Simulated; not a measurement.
# Pb2Ga4O7, r2SCAN: a self-consistent calculation at fixed positions

Program: an electronic-structure code (development build), plane waves with its own PAW datasets. The cell is a crystal's, with a point defect. It was generated, and needn't be a real material.

## Input

Lengths are in Å, energies in eV and positions fractional. Keys for the starting density, mixing and convergence are left out.

```yaml
crystal:
  lattice:
    - [-8.749346, 0.115503, -0.190971]
    - [0.116253, -0.104718, 5.478846]
    - [-0.005343, 4.727129, 2.644897]
  atoms:
    - { symbol: Pb, position: [0.755956, 0.98647, 0.067137] }
    - { symbol: Pb, position: [0.244577, 0.006389, 0.928046] }
    - { symbol: Ga, position: [0.956644, 0.285286, 0.368411] }
    - { symbol: Ga, position: [0.039951, 0.644448, 0.620894] }
    - { symbol: Ga, position: [0.557358, 0.248518, 0.355605] }
    - { symbol: Ga, position: [0.433525, 0.60877, 0.695184] }
    - { symbol: O, position: [0.944389, 0.647882, 0.374307] }
    - { symbol: O, position: [0.054938, 0.01092, 0.600609] }
    - { symbol: O, position: [0.582073, 0.643723, 0.318996] }
    - { symbol: O, position: [0.43938, 0.95715, 0.616396] }
    - { symbol: O, position: [0.509814, 0.30098, 0.965412] }
    - { symbol: O, position: [0.745932, 0.051811, 0.421013] }
    - { symbol: O, position: [0.241214, 0.514955, 0.602709] }
kpoints:
  mp_grid: { grid: [2, 4, 4], shift: [0.5, 0.5, 0.5] }
magnetization:
  spin_polarized: false
scf:
  occupations: { method: fermi_dirac }
  lower_state_search: "off"
hamiltonian:
  pseudopotentials: { kind: paw }
  xc: r2scan
basis:
  ecutwfc: 500
```

## Result

- Free energy: -42981.5664 eV per cell, -3306.2743 eV per atom (its zero depends on the PAW datasets)
- Energy extrapolated to zero smearing: -42981.5630 eV per cell
- Valence electrons: 122
- k-points at the start of the run: 16
- Spin: not polarised

Electrons near each atom are the smooth valence density's integral over a sphere (radii in Å: Pb 1.40, Ga 1.40, O 0.95). The spheres may overlap, only waves up to 11 Å⁻¹ are summed, and the values aren't ionic charges.

| Atom | Electrons |
|---|---|
| Pb 1 | 11.98 |
| Pb 2 | 11.77 |
| Ga 3 | 12.62 |
| Ga 4 | 13.45 |
| Ga 5 | 12.48 |
| Ga 6 | 13.14 |
| O 7 | 5.89 |
| O 8 | 5.79 |
| O 9 | 5.58 |
| O 10 | 5.80 |
| O 11 | 5.69 |
| O 12 | 5.69 |
| O 13 | 5.69 |

Long-wave Fourier components of the smooth valence density, as its integral over the cell times exp(-iG·r), in electrons:

| h k l | d, Å | Re | Im |
|---|---|---|---|
| 1 0 0 | 8.741 | -3.20 | 0.81 |
| 0 1 0 | 4.828 | 5.54 | -2.20 |
| 0 0 1 | 4.776 | -24.8 | 1.33 |
| 0 1 1 | 4.672 | -0.30 | -8.33 |
| 2 0 0 | 4.371 | 22.8 | -1.09 |
| 1 -1 0 | 4.319 | -8.51 | 2.49 |
| 1 0 1 | 4.236 | 19.1 | -2.52 |
| 1 -1 -1 | 4.162 | 11.2 | -9.75 |
| 1 0 -1 | 4.147 | -41.4 | 2.06 |
| 1 1 0 | 4.139 | 9.95 | 13.6 |
| 1 1 1 | 4.080 | 1.79 | 1.33 |
| 2 -1 0 | 3.324 | -22.8 | 0.43 |
| 2 0 1 | 3.265 | -34.5 | 1.08 |
| 2 -1 -1 | 3.230 | -30.3 | -0.71 |

This state isn't known to be the ground state.
